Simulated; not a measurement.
# K2Cd2Sb2F2O, PBEsol: a self-consistent calculation at fixed positions

Program: an electronic-structure code (development build), plane waves with its own PAW datasets. The cell is a crystal's, with a point defect. It was generated, and needn't be a real material.

## Input

Lengths are in Å, energies in eV and positions fractional. Keys for the starting density, mixing and convergence are left out.

```yaml
crystal:
  lattice:
    - [4.596562, 0.117381, 0.039333]
    - [0.117381, 4.671447, -0.064778]
    - [0.083663, -0.137784, 10.142373]
  atoms:
    - { symbol: K, position: [0.253391, 0.215168, 0.350873] }
    - { symbol: K, position: [0.718342, 0.751781, 0.661853] }
    - { symbol: Cd, position: [0.257818, 0.76221, 0.994246] }
    - { symbol: Cd, position: [0.780875, 0.246058, 0.012427] }
    - { symbol: Sb, position: [0.240664, 0.261076, 0.808726] }
    - { symbol: Sb, position: [0.783192, 0.733267, 0.188108] }
    - { symbol: F, position: [0.244006, 0.740794, 0.492039] }
    - { symbol: F, position: [0.752152, 0.262556, 0.494861] }
    - { symbol: O, position: [0.324926, 0.717726, 0.218875] }
kpoints:
  mp_grid: { grid: [4, 4, 2], shift: [0.0, 0.5, 0.0] }
magnetization:
  spin_polarized: false
scf:
  occupations: { method: fermi_dirac, width: 0.041 }
  lower_state_search: "off"
hamiltonian:
  pseudopotentials: { kind: paw }
  xc: pbesol
total_charge: -1
basis:
  ecutwfc: 420
```

## Result

- Free energy: -34372.5088 eV per cell, -3819.1676 eV per atom (its zero depends on the PAW datasets)
- Energy extrapolated to zero smearing: -34372.4962 eV per cell
- Valence electrons: 109
- k-points at the start of the run: 16
- Spin: not polarised

Electrons near each atom are the smooth valence density's integral over a sphere (radii in Å: K 1.40, Cd 1.40, Sb 1.40, F 0.96, O 0.95). The spheres may overlap, only waves up to 11 Å⁻¹ are summed, and the values aren't ionic charges.

| Atom | Electrons |
|---|---|
| K 1 | 7.88 |
| K 2 | 7.84 |
| Cd 3 | 18.76 |
| Cd 4 | 18.77 |
| Sb 5 | 13.08 |
| Sb 6 | 13.10 |
| F 7 | 6.63 |
| F 8 | 6.63 |
| O 9 | 5.54 |

Long-wave Fourier components of the smooth valence density, as its integral over the cell times exp(-iG·r), in electrons:

| h k l | d, Å | Re | Im |
|---|---|---|---|
| 0 0 1 | 10.138 | 26.5 | -6.66 |
| 0 0 2 | 5.069 | 19.5 | -2.15 |
| 0 1 0 | 4.666 | -0.79 | 5.18 |
| 1 0 0 | 4.592 | 1.93 | -5.54 |
| 0 1 -1 | 4.284 | -12.7 | 1.08 |
| 1 0 1 | 4.211 | 10.3 | -1.06 |
| 0 1 1 | 4.194 | 14.0 | 1.81 |
| 1 0 -1 | 4.155 | -3.54 | -0.09 |
| 0 1 -2 | 3.482 | -19.8 | -6.52 |
| 1 0 2 | 3.434 | 28.7 | 3.50 |
| 0 1 2 | 3.386 | 24.1 | -3.04 |
| 0 0 3 | 3.379 | 7.14 | -1.05 |
| 1 0 -2 | 3.373 | -22.3 | 3.09 |
| 1 1 0 | 3.359 | 14.7 | -6.46 |

This state isn't known to be the ground state.
